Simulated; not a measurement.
# Co4N8C4, PBE: a self-consistent calculation at fixed positions

Program: an electronic-structure code (development build), plane waves with its own PAW datasets. The cell is a slab in vacuum. It was generated, and needn't be a real material.

## Input

Lengths are in Å, energies in eV and positions fractional. Keys for the starting density, mixing and convergence are left out.

```yaml
crystal:
  lattice:
    - [9.738838, 0.0, 0.0]
    - [-0.008999, -3.328047, 0.0]
    - [0.0, 0.0, 15.698664]
  atoms:
    - { symbol: Co, position: [0.498747, 0.415885, 0.153109] }
    - { symbol: Co, position: [0.500712, 0.922465, 0.335018] }
    - { symbol: Co, position: [0.998999, 0.41552, 0.151384] }
    - { symbol: Co, position: [0.001537, 0.920543, 0.335291] }
    - { symbol: "N", position: [0.381021, 0.924399, 0.091485] }
    - { symbol: "N", position: [0.382543, 0.411, 0.274478] }
    - { symbol: "N", position: [0.88032, 0.414152, 0.0301] }
    - { symbol: "N", position: [0.878695, 0.913793, 0.213538] }
    - { symbol: "N", position: [0.121756, 0.921403, 0.092751] }
    - { symbol: "N", position: [0.123314, 0.418617, 0.274078] }
    - { symbol: "N", position: [0.617013, 0.424029, 0.029099] }
    - { symbol: "N", position: [0.620496, 0.917102, 0.213436] }
    - { symbol: C, position: [0.249148, 0.923538, 0.093083] }
    - { symbol: C, position: [0.250184, 0.419905, 0.27297] }
    - { symbol: C, position: [0.751486, 0.412632, 0.03058] }
    - { symbol: C, position: [0.752137, 0.91465, 0.212876] }
kpoints:
  mp_grid: { grid: [2, 5, 1], shift: [0.0, 0.0, 0.0] }
magnetization:
  spin_polarized: false
scf:
  occupations: { method: fermi_dirac }
  lower_state_search: "off"
hamiltonian:
  pseudopotentials: { kind: paw }
  xc: pbe
basis:
  ecutwfc: 420
```

## Result

- Free energy: -24564.7650 eV per cell, -1535.2978 eV per atom (its zero depends on the PAW datasets)
- Energy extrapolated to zero smearing: -24564.4141 eV per cell
- Valence electrons: 124
- k-points at the start of the run: 6
- Spin: not polarised

Electrons near each atom are the smooth valence density's integral over a sphere (radii in Å: Co 1.39, N 1.02, C 1.06). The spheres may overlap, only waves up to 11 Å⁻¹ are summed, and the values aren't ionic charges.

| Atom | Electrons |
|---|---|
| Co 1 | 16.18 |
| Co 2 | 16.02 |
| Co 3 | 16.15 |
| Co 4 | 15.99 |
| N 5 | 5.07 |
| N 6 | 5.13 |
| N 7 | 5.04 |
| N 8 | 5.24 |
| N 9 | 5.17 |
| N 10 | 5.23 |
| N 11 | 4.91 |
| N 12 | 5.14 |
| C 13 | 4.98 |
| C 14 | 4.98 |
| C 15 | 4.87 |
| C 16 | 5.01 |

Long-wave Fourier components of the smooth valence density, as the integral over the cell of the density times exp(-iG·r), in electrons:

| h k l | d, Å | Re | Im |
|---|---|---|---|
| 0 0 1 | 15.699 | 28.6 | -93.2 |
| 1 0 0 | 9.739 | -0.16 | -0.20 |
| 1 0 1 | 8.276 | -3.87 | 5.46 |
| 1 0 -1 | 8.276 | 4.02 | 5.08 |
| 0 0 2 | 7.849 | -33.0 | -20.8 |
| 1 0 2 | 6.111 | 2.22 | 5.50 |
| 1 0 -2 | 6.111 | -1.52 | 5.83 |
| 0 0 3 | 5.233 | 7.07 | -7.04 |
| 2 0 0 | 4.869 | 49.6 | 0.11 |
| 2 0 1 | 4.651 | -2.39 | -42.0 |
| 2 0 -1 | 4.651 | -2.47 | 43.1 |
| 1 0 3 | 4.610 | -2.94 | -1.29 |
| 1 0 -3 | 4.610 | 2.81 | -0.07 |
| 2 0 2 | 4.138 | -20.9 | 1.75 |

This state isn't known to be the ground state. Spin polarisation was switched off, and a magnetic state may lie much lower.
